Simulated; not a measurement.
# BeK4As2, PBE: a self-consistent calculation at fixed positions

Program: an electronic-structure code (development build), plane waves with its own PAW datasets. The cell matches entry 8104384 of the Crystallography Open Database, at 1.001 times its volume per atom.

## Input

Lengths are in Å, energies in eV and positions fractional. Keys for the starting density, mixing and convergence are left out.

```yaml
crystal:
  lattice:
    - [2.840908, 4.920597, 0.0]
    - [-2.840908, 4.920597, 0.0]
    - [0.0, -3.280395, 8.601691]
  atoms:
    - { symbol: Be, position: [0.0, 0.0, 0.0] }
    - { symbol: K, position: [0.37615, 0.37615, 0.12845] }
    - { symbol: K, position: [0.62385, 0.62385, 0.87155] }
    - { symbol: As, position: [0.07985, 0.07985, 0.23955] }
    - { symbol: As, position: [0.92015, 0.92015, 0.76045] }
    - { symbol: K, position: [0.20833, 0.20833, 0.62499] }
    - { symbol: K, position: [0.79167, 0.79167, 0.37501] }
kpoints:
  mp_grid: { grid: [4, 4, 2], shift: [0.0, 0.0, 0.5] }
magnetization:
  spin_polarized: false
scf:
  occupations: { method: fermi_dirac }
  lower_state_search: "off"
hamiltonian:
  pseudopotentials: { kind: paw }
  xc: pbe
basis:
  ecutwfc: 420
```

## Result

- Free energy: -15959.1005 eV per cell, -2279.8715 eV per atom (its zero depends on the PAW datasets)
- Energy extrapolated to zero smearing: -15959.1000 eV per cell
- Valence electrons: 68
- k-points at the start of the run: 10
- Spin: not polarised

Electrons near each atom are the smooth valence density's integral over a sphere (radii in Å: Be 1.31, K 1.40, As 1.40). The spheres may overlap, only waves up to 11 Å⁻¹ are summed, and the values aren't ionic charges.

| Atom | Electrons |
|---|---|
| Be 1 | 2.10 |
| K 2 | 7.83 |
| K 3 | 7.83 |
| As 4 | 14.10 |
| As 5 | 14.10 |
| K 6 | 7.83 |
| K 7 | 7.83 |

Long-wave Fourier components of the smooth valence density, as its integral over the cell times exp(-iG·r), in electrons:

| h k l | d, Å | Re | Im |
|---|---|---|---|
| 0 0 1 | 8.602 | 3.39 | 0.00 |
| 0 1 0 | 4.833 | 17.7 | 0.00 |
| 1 0 0 | 4.833 | 17.7 | 0.00 |
| 1 1 -1 | 4.833 | 17.7 | 0.00 |
| 0 1 -1 | 4.598 | 3.38 | 0.00 |
| 1 0 -1 | 4.598 | 3.38 | 0.00 |
| 1 1 0 | 4.598 | 3.38 | 0.00 |
| 0 0 2 | 4.301 | -24.2 | 0.00 |
| 0 1 1 | 3.912 | -15.2 | 0.00 |
| 1 0 1 | 3.912 | -15.2 | 0.00 |
| 1 1 -2 | 3.912 | -15.2 | 0.00 |
| 0 1 -2 | 3.561 | 2.33 | 0.00 |
| 1 0 -2 | 3.561 | 2.33 | 0.00 |
| 1 1 1 | 3.561 | 2.34 | 0.00 |

This state isn't known to be the ground state.
